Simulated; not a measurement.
# AuN3H9, a composed functional: a self-consistent calculation at fixed positions

Program: an electronic-structure code (development build), plane waves with its own PAW datasets. The system is an isolated atom, molecule or cluster in a periodic box.

## Input

Lengths are in Å, energies in eV and positions fractional. Keys for the starting density, mixing and convergence are left out.

```yaml
crystal:
  lattice:
    - [14.267991, 0.0, 0.0]
    - [0.0, 14.267991, 0.0]
    - [0.0, 0.0, 14.267991]
  atoms:
    - { symbol: Au, position: [0.5, 0.5, 0.5] }
    - { symbol: "N", position: [0.639314889, 0.5, 0.557232899] }
    - { symbol: H, position: [0.637775971, 0.5, 0.628705024] }
    - { symbol: H, position: [0.675792428, 0.442239969, 0.536166316] }
    - { symbol: H, position: [0.675792428, 0.557760031, 0.536166316] }
    - { symbol: "N", position: [0.430342555, 0.620650233, 0.557232899] }
    - { symbol: H, position: [0.431112015, 0.619317491, 0.628705024] }
    - { symbol: H, position: [0.46212544, 0.681120724, 0.536166316] }
    - { symbol: H, position: [0.362082131, 0.623360693, 0.536166316] }
    - { symbol: "N", position: [0.430342555, 0.379349767, 0.557232899] }
    - { symbol: H, position: [0.431112015, 0.380682509, 0.628705024] }
    - { symbol: H, position: [0.362082131, 0.376639307, 0.536166316] }
    - { symbol: H, position: [0.46212544, 0.318879276, 0.536166316] }
kpoints:
  mp_grid: { grid: [1, 1, 1], shift: [0.0, 0.0, 0.0] }
magnetization:
  spin_polarized: false
scf:
  occupations: { method: gaussian, width: 0.176 }
  lower_state_search: "off"
hamiltonian:
  pseudopotentials: { kind: paw }
  xc: { exchange: { pbe: 0.62, rpbe: 0.38 }, correlation: pbe }
basis:
  ecutwfc: 420
```

## Result

- Free energy: -14451.5162 eV per cell, -1111.6551 eV per atom (its zero depends on the PAW datasets)
- Energy extrapolated to zero smearing: -14451.4665 eV per cell
- Valence electrons: 43
- k-points at the start of the run: 1
- Spin: not polarised

Electrons near each atom are the smooth valence density's integral over a sphere (radii in Å: Au 1.40, N 1.02, H 0.66). The spheres may overlap, only waves up to 11 Å⁻¹ are summed, and the values aren't ionic charges.

| Atom | Electrons |
|---|---|
| Au 1 | 18.00 |
| N 2 | 5.49 |
| H 3 | 0.96 |
| H 4 | 0.95 |
| H 5 | 0.95 |
| N 6 | 5.49 |
| H 7 | 0.96 |
| H 8 | 0.95 |
| H 9 | 0.95 |
| N 10 | 5.49 |
| H 11 | 0.96 |
| H 12 | 0.95 |
| H 13 | 0.95 |

Long-wave Fourier components of the smooth valence density, as its integral over the cell times exp(-iG·r), in electrons:

| h k l | d, Å | Re | Im |
|---|---|---|---|
| 0 0 1 | 14.268 | -40.0 | 8.40 |
| 0 1 0 | 14.268 | -37.1 | 0.00 |
| 1 0 0 | 14.268 | -37.1 | -0.67 |
| 0 1 1 | 10.089 | 34.7 | -6.54 |
| 0 1 -1 | 10.089 | 34.7 | 6.54 |
| 1 0 1 | 10.089 | 34.9 | -5.94 |
| 1 0 -1 | 10.089 | 34.4 | 7.14 |
| 1 1 0 | 10.089 | 32.0 | -1.23 |
| 1 -1 0 | 10.089 | 32.0 | -1.23 |
| 1 1 1 | 8.238 | -29.6 | 6.06 |
| 1 1 -1 | 8.238 | -30.5 | -3.85 |
| 1 -1 1 | 8.238 | -29.6 | 6.06 |
| 1 -1 -1 | 8.238 | -30.5 | -3.85 |
| 0 0 2 | 7.134 | 32.5 | -14.0 |

This state isn't known to be the ground state.
